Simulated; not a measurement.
# K3GaF6, PBE: a self-consistent calculation at fixed positions

Program: an electronic-structure code (development build), plane waves with its own PAW datasets. The cell matches entry 2108655 of the Crystallography Open Database, at 0.984 times its volume per atom.

## Input

Lengths are in Å, energies in eV and positions fractional. Keys for the starting density, mixing and convergence are left out.

```yaml
crystal:
  lattice:
    - [0.0, 4.309617, 4.309617]
    - [4.309617, 0.0, 4.309617]
    - [4.309617, 4.309617, 0.0]
  atoms:
    - { symbol: K, position: [0.25, 0.25, 0.25] }
    - { symbol: K, position: [0.75, 0.75, 0.75] }
    - { symbol: K, position: [0.0, 0.0, 0.0] }
    - { symbol: Ga, position: [0.5, 0.5, 0.5] }
    - { symbol: F, position: [0.7098, 0.2902, 0.2902] }
    - { symbol: F, position: [0.2902, 0.7098, 0.2902] }
    - { symbol: F, position: [0.2902, 0.7098, 0.7098] }
    - { symbol: F, position: [0.7098, 0.2902, 0.7098] }
    - { symbol: F, position: [0.2902, 0.2902, 0.7098] }
    - { symbol: F, position: [0.7098, 0.7098, 0.2902] }
kpoints:
  mp_grid: { grid: [4, 4, 4], shift: [0.0, 0.0, 0.0] }
magnetization:
  spin_polarized: false
scf:
  occupations: { method: fermi_dirac }
  lower_state_search: "off"
hamiltonian:
  pseudopotentials: { kind: paw }
  xc: pbe
basis:
  ecutwfc: 420
```

## Result

- Free energy: -13256.9666 eV per cell, -1325.6967 eV per atom (its zero depends on the PAW datasets)
- Energy extrapolated to zero smearing: -13256.9666 eV per cell
- Valence electrons: 82
- k-points at the start of the run: 8
- Spin: not polarised

Electrons near each atom are the smooth valence density's integral over a sphere (radii in Å: K 1.40, Ga 1.40, F 0.96). The spheres may overlap, only waves up to 11 Å⁻¹ are summed, and the values aren't ionic charges.

| Atom | Electrons |
|---|---|
| K 1 | 7.83 |
| K 2 | 7.83 |
| K 3 | 7.91 |
| Ga 4 | 14.56 |
| F 5 | 6.77 |
| F 6 | 6.77 |
| F 7 | 6.77 |
| F 8 | 6.77 |
| F 9 | 6.77 |
| F 10 | 6.77 |

Long-wave Fourier components of the smooth valence density, as its integral over the cell times exp(-iG·r), in electrons:

| h k l | d, Å | Re | Im |
|---|---|---|---|
| 0 0 1 | 4.976 | -13.7 | 0.00 |
| 0 1 0 | 4.976 | -13.7 | 0.00 |
| 1 0 0 | 4.976 | -13.7 | 0.00 |
| 1 1 1 | 4.976 | -13.7 | 0.00 |
| 0 1 1 | 4.310 | 18.3 | 0.00 |
| 1 0 1 | 4.310 | 18.3 | 0.00 |
| 1 1 0 | 4.310 | 18.3 | 0.00 |
| 0 1 -1 | 3.047 | 16.0 | 0.00 |
| 1 0 -1 | 3.047 | 16.0 | 0.00 |
| 1 1 2 | 3.047 | 16.0 | 0.00 |
| 1 2 1 | 3.047 | 16.0 | 0.00 |
| 1 -1 0 | 3.047 | 16.0 | 0.00 |
| 2 1 1 | 3.047 | 16.0 | 0.00 |
| 0 1 2 | 2.599 | -2.00 | 0.00 |

This state isn't known to be the ground state.
